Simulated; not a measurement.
# Fe2Cl4, r2SCAN: a self-consistent calculation at fixed positions

Program: an electronic-structure code (development build), plane waves with its own PAW datasets. The cell is a known structure type with other elements put in, at an estimated volume. It was generated, and needn't be a real material.

## Input

Lengths are in Å, energies in eV and positions fractional. Keys for the starting density, mixing and convergence are left out.

```yaml
crystal:
  lattice:
    - [5.85661455, 0.0, 0.0]
    - [0.0, 5.85661455, 0.0]
    - [0.0, 0.0, 3.8498554]
  atoms:
    - { symbol: Fe, position: [0.0, 0.0, 0.0], spin: 4.0 }
    - { symbol: Fe, position: [0.5, 0.5, 0.5], spin: -4.0 }
    - { symbol: Cl, position: [0.304, 0.304, 0.0] }
    - { symbol: Cl, position: [0.696, 0.696, 0.0] }
    - { symbol: Cl, position: [0.804, 0.196, 0.5] }
    - { symbol: Cl, position: [0.196, 0.804, 0.5] }
kpoints:
  mp_grid: { grid: [3, 3, 5], shift: [0.0, 0.0, 0.0] }
magnetization:
  spin_polarized: true
scf:
  occupations: { method: gaussian, width: 0.0406 }
hamiltonian:
  pseudopotentials: { kind: paw }
  xc: r2scan
basis:
  ecutwfc: 500
```

## Result

- Free energy: -13312.2797 eV per cell, -2218.7133 eV per atom (its zero depends on the PAW datasets)
- Energy extrapolated to zero smearing: -13312.2797 eV per cell
- Valence electrons: 60
- k-points at the start of the run: 12
- Spin: collinear
- Total spin moment of the cell: about 0.0 μB

Electrons near each atom are the smooth valence density's integral over a sphere (radii in Å: Fe 1.40, Cl 1.28). The spheres may overlap, only waves up to 11 Å⁻¹ are summed, and the values aren't ionic charges. The spin moments are the program's own, from other spheres that don't overlap.

| Atom | Electrons | Spin moment, μB |
|---|---|---|
| Fe 1 | 14.94 | 3.56 |
| Fe 2 | 14.94 | -3.56 |
| Cl 3 | 6.26 | -0.02 |
| Cl 4 | 6.26 | -0.02 |
| Cl 5 | 6.26 | 0.02 |
| Cl 6 | 6.26 | 0.02 |

Long-wave Fourier components of the smooth valence density, as the integral over the cell of the density times exp(-iG·r), in electrons:

| h k l | d, Å | Re | Im |
|---|---|---|---|
| 1 1 0 | 4.141 | 27.9 | 0.00 |
| 1 -1 0 | 4.141 | 27.9 | 0.00 |
| 0 1 1 | 3.217 | 18.2 | 0.00 |
| 0 1 -1 | 3.217 | 18.2 | 0.00 |
| 1 0 1 | 3.217 | 18.2 | 0.00 |
| 1 0 -1 | 3.217 | 18.2 | 0.00 |
| 0 2 0 | 2.928 | 11.8 | 0.00 |
| 2 0 0 | 2.928 | 11.8 | 0.00 |
| 1 1 1 | 2.820 | -11.3 | 0.00 |
| 1 1 -1 | 2.820 | -11.3 | 0.00 |
| 1 -1 1 | 2.820 | 11.3 | 0.00 |
| 1 -1 -1 | 2.820 | 11.3 | 0.00 |
| 1 2 0 | 2.619 | 6.82 | 0.00 |
| 1 -2 0 | 2.619 | -6.82 | 0.00 |

This state isn't known to be the ground state.
